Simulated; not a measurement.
# I3Sr4O2, a composed functional: a self-consistent calculation at fixed positions

Program: an electronic-structure code (development build), plane waves with its own PAW datasets. The cell is a crystal's, with a point defect. It was generated, and needn't be a real material.

## Input

Lengths are in Å, energies in eV and positions fractional. Keys for the starting density, mixing and convergence are left out.

```yaml
crystal:
  lattice:
    - [0.00043, 0.007584, 6.504256]
    - [7.437874, -0.006018, 0.000492]
    - [3.713463, 6.474662, -3.244294]
  atoms:
    - { symbol: I, position: [0.836382, 0.298213, 0.704042] }
    - { symbol: I, position: [0.165144, 0.687923, 0.31176] }
    - { symbol: I, position: [0.352546, 0.998557, 0.697003] }
    - { symbol: Sr, position: [0.596432, 0.579122, 0.180033] }
    - { symbol: Sr, position: [0.427632, 0.398903, 0.840274] }
    - { symbol: Sr, position: [0.911461, 0.758525, 0.826022] }
    - { symbol: Sr, position: [0.088331, 0.231408, 0.182574] }
    - { symbol: O, position: [0.250774, 0.505495, 0.993099] }
    - { symbol: O, position: [0.767675, 0.491217, 0.004358] }
kpoints:
  mp_grid: { grid: [3, 3, 3], shift: [0.0, 0.0, 0.5] }
magnetization:
  spin_polarized: false
scf:
  occupations: { method: fermi_dirac }
  lower_state_search: "off"
hamiltonian:
  pseudopotentials: { kind: paw }
  xc: { exchange: { rpbe: 0.61, pbe: 0.39 }, correlation: pbesol }
basis:
  ecutwfc: 420
```

## Result

- Free energy: -37961.0376 eV per cell, -4217.8931 eV per atom (its zero depends on the PAW datasets)
- Energy extrapolated to zero smearing: -37960.9820 eV per cell
- Valence electrons: 103
- k-points at the start of the run: 14
- Spin: not polarised

Electrons near each atom are the smooth valence density's integral over a sphere (radii in Å: I 1.40, Sr 1.40, O 0.95). The spheres may overlap, only waves up to 11 Å⁻¹ are summed, and the values aren't ionic charges.

| Atom | Electrons |
|---|---|
| I 1 | 15.17 |
| I 2 | 15.16 |
| I 3 | 15.16 |
| Sr 4 | 8.08 |
| Sr 5 | 8.10 |
| Sr 6 | 8.10 |
| Sr 7 | 8.10 |
| O 8 | 5.66 |
| O 9 | 5.69 |

Long-wave Fourier components of the smooth valence density, as its integral over the cell times exp(-iG·r), in electrons:

| h k l | d, Å | Re | Im |
|---|---|---|---|
| 0 0 1 | 6.481 | 11.6 | 14.1 |
| 0 1 0 | 6.456 | -19.0 | -1.36 |
| 0 1 1 | 6.447 | 0.45 | 13.6 |
| 1 0 0 | 5.819 | 6.61 | -10.8 |
| 1 0 -1 | 5.808 | 10.4 | 13.4 |
| 1 1 0 | 4.896 | 9.22 | -10.6 |
| 1 -1 -1 | 4.896 | 5.43 | 11.0 |
| 1 -1 0 | 3.912 | -13.7 | -10.5 |
| 1 1 1 | 3.908 | 5.44 | -3.33 |
| 1 1 -1 | 3.906 | -10.6 | 9.16 |
| 1 -1 -2 | 3.901 | 8.81 | 3.70 |
| 0 1 -1 | 3.739 | -32.2 | -13.7 |
| 0 1 2 | 3.734 | -27.0 | -7.68 |
| 0 2 1 | 3.719 | -15.5 | 10.4 |

This state isn't known to be the ground state.
